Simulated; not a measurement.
# AgNMn3, a composed functional: a self-consistent calculation at fixed positions

Program: an electronic-structure code (development build), plane waves with its own PAW datasets. The cell is strained, with displaced atoms. It was generated, and needn't be a real material.

## Input

Lengths are in Å, energies in eV and positions fractional. Keys for the starting density, mixing and convergence are left out.

```yaml
crystal:
  lattice:
    - [4.017006, 0.148124, -0.017303]
    - [0.148124, 3.909474, -0.046484]
    - [-0.017303, -0.046484, 4.001854]
  atoms:
    - { symbol: Ag, position: [0.018064, 0.015016, 0.052325] }
    - { symbol: "N", position: [0.508946, 0.534937, 0.524428] }
    - { symbol: Mn, position: [0.025092, 0.466681, 0.53273] }
    - { symbol: Mn, position: [0.566448, 0.94891, 0.505229] }
    - { symbol: Mn, position: [0.493584, 0.461992, 0.957538] }
kpoints:
  mp_grid: { grid: [3, 3, 3], shift: [0, 0, 0] }
magnetization:
  spin_polarized: false
scf:
  occupations: { method: fermi_dirac, width: 0.1392 }
hamiltonian:
  pseudopotentials: { kind: paw }
  xc: { preset: r2scan0, exx: 0.232 }
basis:
  ecutwfc: 500
```

## Result

The hybrid ran on the mesh above. Its free energy and density were then corrected to a 5×5×5 mesh, by adding the change that an r2SCAN run showed between the two meshes.

- Free energy: -19686.2687 eV per cell, -3937.2537 eV per atom (its zero depends on the PAW datasets)
- Valence electrons: 69
- k-points at the start of the run: 14
- Spin: not polarised

Electrons near each atom are the smooth valence density's integral over a sphere (radii in Å: Ag 1.40, N 1.02, Mn 1.40). The spheres may overlap, only waves up to 11 Å⁻¹ are summed, and the values aren't ionic charges.

| Atom | Electrons |
|---|---|
| Ag 1 | 18.31 |
| N 2 | 5.31 |
| Mn 3 | 14.76 |
| Mn 4 | 15.29 |
| Mn 5 | 14.99 |

Long-wave Fourier components of the smooth valence density, as its integral over the cell times exp(-iG·r), in electrons:

| h k l | d, Å | Re | Im |
|---|---|---|---|
| 1 0 0 | 4.008 | -0.16 | 1.04 |
| 0 0 1 | 4.001 | -1.90 | 1.85 |
| 0 1 0 | 3.901 | -0.96 | -2.08 |
| 1 1 0 | 2.906 | 4.61 | -0.20 |
| 1 0 -1 | 2.842 | 4.48 | 0.98 |
| 0 1 -1 | 2.826 | 4.66 | 3.45 |
| 1 0 1 | 2.821 | 4.12 | -9.70 |
| 0 1 1 | 2.761 | 5.50 | -13.7 |
| 1 -1 0 | 2.697 | 7.92 | 8.42 |
| 1 1 -1 | 2.377 | 33.5 | 3.34 |
| 1 1 1 | 2.326 | 30.6 | -1.95 |
| 1 -1 1 | 2.248 | 27.8 | -13.1 |
| 1 -1 -1 | 2.225 | 28.6 | -8.31 |
| 2 0 0 | 2.004 | 29.9 | -9.40 |

This state isn't known to be the ground state.
